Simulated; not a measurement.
# O6Cu4Sr2, PBE +U: a self-consistent calculation at fixed positions

Program: an electronic-structure code (development build), plane waves with its own PAW datasets. The cell matches entry 4124613 of the Crystallography Open Database, at 1.050 times its volume per atom.

## Input

Lengths are in Å, energies in eV and positions fractional. Keys for the starting density, mixing and convergence are left out.

```yaml
crystal:
  lattice:
    - [1.99776812, 5.87591713, -3.54966802]
    - [1.99776812, -5.87591713, 0.0]
    - [1.99776812, 5.87591713, 3.54966802]
  atoms:
    - { symbol: O, position: [0.25, 0.5, 0.25] }
    - { symbol: O, position: [0.75, 0.5, 0.75] }
    - { symbol: Cu, position: [0.1671, 0.6658, 0.1671], spin: 1.0 }
    - { symbol: Cu, position: [0.6671, 0.6658, 0.6671], spin: 1.0 }
    - { symbol: Cu, position: [0.3329, 0.3342, 0.3329], spin: 1.0 }
    - { symbol: Cu, position: [0.8329, 0.3342, 0.8329], spin: 1.0 }
    - { symbol: O, position: [0.08495, 0.8301, 0.08495] }
    - { symbol: O, position: [0.58495, 0.8301, 0.58495] }
    - { symbol: O, position: [0.41505, 0.1699, 0.41505] }
    - { symbol: O, position: [0.91505, 0.1699, 0.91505] }
    - { symbol: Sr, position: [0.25, 0.0, 0.75] }
    - { symbol: Sr, position: [0.75, 0.0, 0.25] }
kpoints:
  mp_grid: { grid: [4, 5, 4], shift: [0.5, 0.0, 0.5] }
magnetization:
  spin_polarized: true
scf:
  occupations: { method: fermi_dirac }
hamiltonian:
  pseudopotentials: { kind: paw }
  xc: pbe
  hubbard:
    projectors: all-electron-ortho-atomic
    sites: [{ species: Cu, l: d, u_eff: 1.71 }]
basis:
  ecutwfc: 420
```

## Result

- Free energy: -36993.3739 eV per cell, -3082.7812 eV per atom (its zero depends on the PAW datasets)
- Energy extrapolated to zero smearing: -36993.3640 eV per cell
- Valence electrons: 132
- k-points at the start of the run: 40 (the crystal's symmetry wasn't imposed)
- Spin: collinear
- Total spin moment of the cell: about 0.0 μB

Electrons near each atom are the smooth valence density's integral over a sphere (radii in Å: O 0.95, Cu 1.40, Sr 1.40). The spheres may overlap, only waves up to 11 Å⁻¹ are summed, and the values aren't ionic charges. The spin moments are the program's own, from other spheres that don't overlap.

| Atom | Electrons | Spin moment, μB |
|---|---|---|
| O 1 | 5.65 | 0.00 |
| O 2 | 5.65 | 0.00 |
| Cu 3 | 18.97 | 0.41 |
| Cu 4 | 18.97 | -0.41 |
| Cu 5 | 18.97 | -0.41 |
| Cu 6 | 18.97 | 0.41 |
| O 7 | 5.63 | 0.07 |
| O 8 | 5.63 | -0.07 |
| O 9 | 5.63 | -0.07 |
| O 10 | 5.63 | 0.07 |
| Sr 11 | 8.08 | 0.00 |
| Sr 12 | 8.08 | 0.00 |

Long-wave Fourier components of the smooth valence density, as its integral over the cell times exp(-iG·r), in electrons:

| h k l | d, Å | Re | Im |
|---|---|---|---|
| 1 -1 1 | 5.876 | -19.4 | 0.00 |
| 0 1 0 | 3.783 | -20.4 | 0.00 |
| 1 0 1 | 3.783 | -20.4 | 0.00 |
| 1 0 -1 | 3.550 | 80.2 | 0.00 |
| 0 1 -2 | 3.038 | -38.4 | 0.00 |
| 2 -1 0 | 3.038 | -38.4 | 0.00 |
| 2 -2 2 | 2.938 | -19.2 | 0.00 |
| 1 -2 1 | 2.797 | 38.7 | 0.00 |
| 2 -1 2 | 2.797 | 38.8 | 0.00 |
| 0 0 2 | 2.588 | -35.2 | 0.00 |
| 1 1 -1 | 2.588 | -35.2 | 0.00 |
| 1 -1 -1 | 2.588 | -35.2 | 0.00 |
| 2 0 0 | 2.588 | -35.2 | 0.00 |
| 3 -2 1 | 2.263 | -31.0 | 0.00 |

This state isn't known to be the ground state.
